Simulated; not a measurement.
# Cs2SnBa6, PBE: a self-consistent calculation at fixed positions

Program: an electronic-structure code (development build), plane waves with its own PAW datasets. The cell is a known structure type with other elements put in, at an estimated volume. It was generated, and needn't be a real material.

## Input

Lengths are in Å, energies in eV and positions fractional. Keys for the starting density, mixing and convergence are left out.

```yaml
crystal:
  lattice:
    - [0.0, 5.509437, 5.509437]
    - [5.509437, 0.0, 5.509437]
    - [5.509437, 5.509437, 0.0]
  atoms:
    - { symbol: Cs, position: [0.25, 0.25, 0.25] }
    - { symbol: Cs, position: [0.75, 0.75, 0.75] }
    - { symbol: Sn, position: [0.0, 0.0, 0.0] }
    - { symbol: Ba, position: [0.755, 0.245, 0.245] }
    - { symbol: Ba, position: [0.245, 0.755, 0.245] }
    - { symbol: Ba, position: [0.245, 0.755, 0.755] }
    - { symbol: Ba, position: [0.755, 0.245, 0.755] }
    - { symbol: Ba, position: [0.245, 0.245, 0.755] }
    - { symbol: Ba, position: [0.755, 0.755, 0.245] }
kpoints:
  mp_grid: { grid: [3, 3, 3], shift: [0.0, 0.0, 0.0] }
magnetization:
  spin_polarized: false
scf:
  occupations: { method: fermi_dirac, width: 0.0407 }
  lower_state_search: "off"
hamiltonian:
  pseudopotentials: { kind: paw }
  xc: pbe
basis:
  ecutwfc: 420
```

## Result

- Free energy: -53052.5133 eV per cell, -5894.7237 eV per atom (its zero depends on the PAW datasets)
- Energy extrapolated to zero smearing: -53052.4765 eV per cell
- Valence electrons: 92
- k-points at the start of the run: 4
- Spin: not polarised

Electrons near each atom are the smooth valence density's integral over a sphere (radii in Å: Cs 1.40, Sn 1.40, Ba 1.40). The spheres may overlap, only waves up to 11 Å⁻¹ are summed, and the values aren't ionic charges.

| Atom | Electrons |
|---|---|
| Cs 1 | 6.72 |
| Cs 2 | 6.72 |
| Sn 3 | 13.16 |
| Ba 4 | 7.58 |
| Ba 5 | 7.58 |
| Ba 6 | 7.58 |
| Ba 7 | 7.58 |
| Ba 8 | 7.58 |
| Ba 9 | 7.58 |

Long-wave Fourier components of the smooth valence density, as its integral over the cell times exp(-iG·r), in electrons:

| h k l | d, Å | Re | Im |
|---|---|---|---|
| 1 1 1 | 6.362 | 13.8 | 0.00 |
| 0 0 1 | 6.362 | 13.8 | 0.00 |
| 0 1 0 | 6.362 | 13.8 | 0.00 |
| 1 0 0 | 6.362 | 13.8 | 0.00 |
| 0 1 1 | 5.509 | 13.3 | 0.00 |
| 1 0 1 | 5.509 | 13.3 | 0.00 |
| 1 1 0 | 5.509 | 13.3 | 0.00 |
| 1 1 2 | 3.896 | 8.88 | 0.00 |
| 1 -1 0 | 3.896 | 8.88 | 0.00 |
| 0 1 -1 | 3.896 | 8.88 | 0.00 |
| 1 0 -1 | 3.896 | 8.88 | 0.00 |
| 1 2 1 | 3.896 | 8.88 | 0.00 |
| 2 1 1 | 3.896 | 8.88 | 0.00 |
| 1 -1 1 | 3.322 | 8.75 | 0.00 |

This state isn't known to be the ground state.
